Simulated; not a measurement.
# WBa2CoO6, PBEsol +U: a self-consistent calculation at fixed positions

Program: an electronic-structure code (development build), plane waves with its own PAW datasets. The cell is a known structure type with other elements put in, at an estimated volume. It was generated, and needn't be a real material.

## Input

Lengths are in Å, energies in eV and positions fractional. Keys for the starting density, mixing and convergence are left out.

```yaml
crystal:
  lattice:
    - [0.0, 4.062641, 4.062641]
    - [4.062641, 0.0, 4.062641]
    - [4.062641, 4.062641, 0.0]
  atoms:
    - { symbol: W, position: [0.0, 0.0, 0.0], spin: 1.0 }
    - { symbol: Ba, position: [0.25, 0.25, 0.25] }
    - { symbol: Ba, position: [0.75, 0.75, 0.75] }
    - { symbol: Co, position: [0.5, 0.5, 0.5], spin: -3.0 }
    - { symbol: O, position: [0.776, 0.224, 0.224] }
    - { symbol: O, position: [0.224, 0.776, 0.224] }
    - { symbol: O, position: [0.224, 0.776, 0.776] }
    - { symbol: O, position: [0.776, 0.224, 0.776] }
    - { symbol: O, position: [0.224, 0.224, 0.776] }
    - { symbol: O, position: [0.776, 0.776, 0.224] }
kpoints:
  mp_grid: { grid: [4, 4, 4], shift: [0.0, 0.0, 0.0] }
magnetization:
  spin_polarized: true
scf:
  occupations: { method: gaussian, width: 0.1629 }
hamiltonian:
  pseudopotentials: { kind: paw }
  xc: pbesol
  hubbard:
    projectors: all-electron-ortho-atomic
    sites:
      - { species: Co, l: d, u_eff: 2.13 }
      - { species: W, l: d, u_eff: 2.96 }
    double_counting: amf
basis:
  ecutwfc: 420
```

## Result

- Free energy: -30447.4115 eV per cell, -3044.7412 eV per atom (its zero depends on the PAW datasets)
- Energy extrapolated to zero smearing: -30447.4115 eV per cell
- Valence electrons: 87
- k-points at the start of the run: 36 (the crystal's symmetry wasn't imposed)
- Spin: collinear
- Total spin moment of the cell: about -3.0 μB

Electrons near each atom are the smooth valence density's integral over a sphere (radii in Å: W 1.40, Ba 1.40, Co 1.39, O 0.95). The spheres may overlap, only waves up to 11 Å⁻¹ are summed, and the values aren't ionic charges. The spin moments are the program's own, from other spheres that don't overlap.

| Atom | Electrons | Spin moment, μB |
|---|---|---|
| W 1 | 14.85 | -0.01 |
| Ba 2 | 7.40 | 0.00 |
| Ba 3 | 7.40 | 0.00 |
| Co 4 | 15.98 | -2.58 |
| O 5 | 5.79 | -0.05 |
| O 6 | 5.79 | -0.05 |
| O 7 | 5.79 | -0.05 |
| O 8 | 5.79 | -0.05 |
| O 9 | 5.79 | -0.05 |
| O 10 | 5.79 | -0.05 |

Long-wave Fourier components of the smooth valence density, as its integral over the cell times exp(-iG·r), in electrons:

| h k l | d, Å | Re | Im |
|---|---|---|---|
| 0 0 1 | 4.691 | 0.89 | 0.00 |
| 0 1 0 | 4.691 | 0.87 | 0.00 |
| 1 0 0 | 4.691 | 0.89 | 0.00 |
| 1 1 1 | 4.691 | 0.89 | 0.00 |
| 0 1 1 | 4.063 | 23.6 | 0.00 |
| 1 0 1 | 4.063 | 23.6 | 0.00 |
| 1 1 0 | 4.063 | 23.6 | 0.00 |
| 1 2 1 | 2.873 | 17.4 | 0.00 |
| 2 1 1 | 2.873 | 17.4 | 0.00 |
| 0 1 -1 | 2.873 | 17.4 | 0.00 |
| 1 0 -1 | 2.873 | 17.4 | 0.00 |
| 1 1 2 | 2.873 | 17.4 | 0.00 |
| 1 -1 0 | 2.873 | 17.4 | 0.00 |
| 0 1 2 | 2.450 | -6.65 | 0.00 |

This state isn't known to be the ground state.
